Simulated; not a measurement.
# SiLuMn, r2SCAN: a self-consistent calculation at fixed positions

Program: an electronic-structure code (development build), plane waves with its own PAW datasets. The cell is a known structure type with other elements put in, then strained and with its atoms displaced. It was generated, and needn't be a real material.

## Input

Lengths are in Å, energies in eV and positions fractional. Keys for the starting density, mixing and convergence are left out.

```yaml
crystal:
  lattice:
    - [-0.009258, 3.212488, 3.205531]
    - [3.177089, 0.009075, 3.187198]
    - [3.192836, 3.209902, -0.006672]
  atoms:
    - { symbol: Si, position: [0.484774, 0.528802, 0.475139] }
    - { symbol: Lu, position: [0.982012, 0.026381, 0.988078] }
    - { symbol: Mn, position: [0.236114, 0.276818, 0.249585] }
kpoints:
  mp_grid: { grid: [5, 5, 5], shift: [0.0, 0.5, 0.5] }
magnetization:
  spin_polarized: false
scf:
  occupations: { method: fermi_dirac }
  lower_state_search: "off"
hamiltonian:
  pseudopotentials: { kind: paw }
  xc: r2scan
basis:
  ecutwfc: 500
```

## Result

- Free energy: -19285.1532 eV per cell, -6428.3844 eV per atom (its zero depends on the PAW datasets)
- Energy extrapolated to zero smearing: -19285.0582 eV per cell
- Valence electrons: 44
- k-points at the start of the run: 63
- Spin: not polarised

Electrons near each atom are the smooth valence density's integral over a sphere (radii in Å: Si 1.40, Lu 1.40, Mn 1.40). The spheres may overlap, only waves up to 11 Å⁻¹ are summed, and the values aren't ionic charges.

| Atom | Electrons |
|---|---|
| Si 1 | 3.09 |
| Lu 2 | 22.88 |
| Mn 3 | 14.47 |

Long-wave Fourier components of the smooth valence density, as the integral over the cell of the density times exp(-iG·r), in electrons:

| h k l | d, Å | Re | Im |
|---|---|---|---|
| 1 0 0 | 3.705 | 18.3 | -9.64 |
| 0 0 1 | 3.701 | 17.3 | -10.5 |
| 1 1 1 | 3.691 | 18.3 | 11.9 |
| 0 1 0 | 3.677 | 15.1 | -14.3 |
| 1 0 1 | 3.207 | 7.87 | 2.68 |
| 1 1 0 | 3.200 | 8.18 | -0.16 |
| 0 1 1 | 3.189 | 8.23 | 0.16 |
| 2 1 1 | 2.269 | 22.7 | 2.01 |
| 1 0 -1 | 2.268 | 22.7 | 1.24 |
| 1 1 2 | 2.264 | 22.6 | 0.78 |
| 0 1 -1 | 2.261 | 22.2 | -4.86 |
| 1 -1 0 | 2.259 | 21.9 | 6.06 |
| 1 2 1 | 2.250 | 22.2 | -4.08 |
| 2 1 0 | 1.935 | 12.2 | 7.91 |

This state isn't known to be the ground state. Spin polarisation was switched off, and a magnetic state may lie much lower.
